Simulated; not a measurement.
# F6MgPd, r2SCAN: a self-consistent calculation at fixed positions

Program: an electronic-structure code (development build), plane waves with its own PAW datasets. The cell is strained, with displaced atoms. It was generated, and needn't be a real material.

## Input

Lengths are in Å, energies in eV and positions fractional. Keys for the starting density, mixing and convergence are left out.

```yaml
crystal:
  lattice:
    - [2.598726, 4.384836, -0.028185]
    - [-2.421625, 4.282587, 0.028406]
    - [-0.110095, -2.889026, 4.574989]
  atoms:
    - { symbol: F, position: [0.246624, 0.651515, 0.821096] }
    - { symbol: F, position: [0.947652, 0.199105, 0.788044] }
    - { symbol: F, position: [0.58546, 0.906407, 0.768039] }
    - { symbol: F, position: [0.791281, 0.379239, 0.280308] }
    - { symbol: F, position: [0.066379, 0.757687, 0.231248] }
    - { symbol: F, position: [0.336991, 0.125127, 0.223924] }
    - { symbol: Mg, position: [0.472458, 0.488226, 0.469763] }
    - { symbol: Pd, position: [0.017638, 0.961013, 0.976047] }
kpoints:
  mp_grid: { grid: [4, 5, 4], shift: [0.5, 0.0, 0.0] }
magnetization:
  spin_polarized: false
scf:
  occupations: { method: fermi_dirac }
  lower_state_search: "off"
hamiltonian:
  pseudopotentials: { kind: paw }
  xc: r2scan
basis:
  ecutwfc: 500
```

## Result

- Free energy: -13767.4229 eV per cell, -1720.9279 eV per atom (its zero depends on the PAW datasets)
- Energy extrapolated to zero smearing: -13767.4228 eV per cell
- Valence electrons: 70
- k-points at the start of the run: 40
- Spin: not polarised

Electrons near each atom are the smooth valence density's integral over a sphere (radii in Å: F 0.96, Mg 1.40, Pd 1.40). The spheres may overlap, only waves up to 11 Å⁻¹ are summed, and the values aren't ionic charges.

| Atom | Electrons |
|---|---|
| F 1 | 7.14 |
| F 2 | 6.89 |
| F 3 | 6.69 |
| F 4 | 6.72 |
| F 5 | 6.78 |
| F 6 | 6.81 |
| Mg 7 | 9.29 |
| Pd 8 | 19.80 |

Long-wave Fourier components of the smooth valence density, as the integral over the cell of the density times exp(-iG·r), in electrons:

| h k l | d, Å | Re | Im |
|---|---|---|---|
| 0 0 1 | 4.574 | 11.7 | -0.21 |
| 1 0 0 | 4.183 | 10.6 | -5.60 |
| 1 1 -1 | 4.129 | 6.38 | -0.89 |
| 0 1 0 | 4.096 | 9.04 | 2.84 |
| 1 0 -1 | 3.749 | 22.0 | -4.05 |
| 1 1 0 | 3.664 | 22.1 | 0.68 |
| 0 1 -1 | 3.592 | 25.5 | -1.31 |
| 0 1 1 | 2.699 | 13.1 | 10.5 |
| 1 1 -2 | 2.688 | 14.7 | -5.32 |
| 1 0 1 | 2.685 | 16.0 | -3.48 |
| 2 1 -1 | 2.548 | 1.32 | -2.50 |
| 1 -1 0 | 2.508 | 4.62 | -2.52 |
| 1 2 -1 | 2.459 | 0.66 | 0.61 |
| 1 0 -2 | 2.352 | 0.03 | -3.05 |

This state isn't known to be the ground state.
